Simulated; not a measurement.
# Cl8Pa2, r2SCAN: a self-consistent calculation at fixed positions

Program: an electronic-structure code (development build), plane waves with its own PAW datasets. The cell is a crystal's, with a point defect. It was generated, and needn't be a real material.

## Input

Lengths are in Å, energies in eV and positions fractional. Keys for the starting density, mixing and convergence are left out.

```yaml
crystal:
  lattice:
    - [-4.192516, 4.331938, 3.859514]
    - [4.187884, -4.322668, 3.843946]
    - [4.05659, 4.186741, -3.849133]
  atoms:
    - { symbol: Cl, position: [0.368671, 0.80456, 0.563149] }
    - { symbol: Cl, position: [0.795755, 0.733207, 0.453498] }
    - { symbol: Cl, position: [0.730714, 0.794704, 0.936892] }
    - { symbol: Cl, position: [0.799577, 0.351326, 0.064055] }
    - { symbol: Cl, position: [0.661909, 0.213897, 0.449905] }
    - { symbol: Pa, position: [0.204662, 0.646472, 0.945572] }
    - { symbol: Cl, position: [0.267683, 0.215148, 0.057758] }
    - { symbol: Cl, position: [0.203839, 0.252743, 0.553781] }
    - { symbol: Cl, position: [0.13377, 0.875241, 0.252993] }
    - { symbol: Pa, position: [0.864925, 0.115971, 0.749989] }
kpoints:
  mp_grid: { grid: [3, 3, 3], shift: [0.5, 0.5, 0.5] }
magnetization:
  spin_polarized: false
scf:
  occupations: { method: fermi_dirac, width: 0.0436 }
  lower_state_search: "off"
hamiltonian:
  pseudopotentials: { kind: paw }
  xc: r2scan
basis:
  ecutwfc: 500
```

## Result

- Free energy: -35996.8010 eV per cell, -3599.6801 eV per atom (its zero depends on the PAW datasets)
- Energy extrapolated to zero smearing: -35996.7944 eV per cell
- Valence electrons: 82
- k-points at the start of the run: 14
- Spin: not polarised

Electrons near each atom are the smooth valence density's integral over a sphere (radii in Å: Cl 1.28, Pa 1.40). The spheres may overlap, only waves up to 11 Å⁻¹ are summed, and the values aren't ionic charges.

| Atom | Electrons |
|---|---|
| Cl 1 | 6.19 |
| Cl 2 | 6.23 |
| Cl 3 | 6.17 |
| Cl 4 | 6.20 |
| Cl 5 | 6.20 |
| Pa 6 | 9.55 |
| Cl 7 | 6.19 |
| Cl 8 | 6.15 |
| Cl 9 | 6.26 |
| Pa 10 | 9.63 |

Long-wave Fourier components of the smooth valence density, as its integral over the cell times exp(-iG·r), in electrons:

| h k l | d, Å | Re | Im |
|---|---|---|---|
| 1 -1 0 | 6.020 | -3.47 | 5.61 |
| 0 0 1 | 5.828 | 2.64 | 5.39 |
| 1 0 0 | 5.720 | 9.40 | 0.11 |
| 0 1 -1 | 5.706 | -9.79 | -0.38 |
| 1 0 -1 | 5.631 | 9.98 | -5.54 |
| 0 1 0 | 5.624 | 7.32 | 0.01 |
| 1 -1 1 | 4.258 | -19.8 | 1.30 |
| 1 -1 -1 | 4.121 | 14.9 | 1.42 |
| 1 1 -1 | 3.852 | 2.21 | 1.29 |
| 2 -1 0 | 3.436 | 0.79 | 1.82 |
| 1 -2 1 | 3.429 | 3.46 | 1.02 |
| 2 -1 -1 | 3.380 | -2.51 | 2.92 |
| 1 -2 0 | 3.374 | 3.20 | 2.40 |
| 1 0 1 | 3.362 | 2.17 | -1.64 |

This state isn't known to be the ground state.
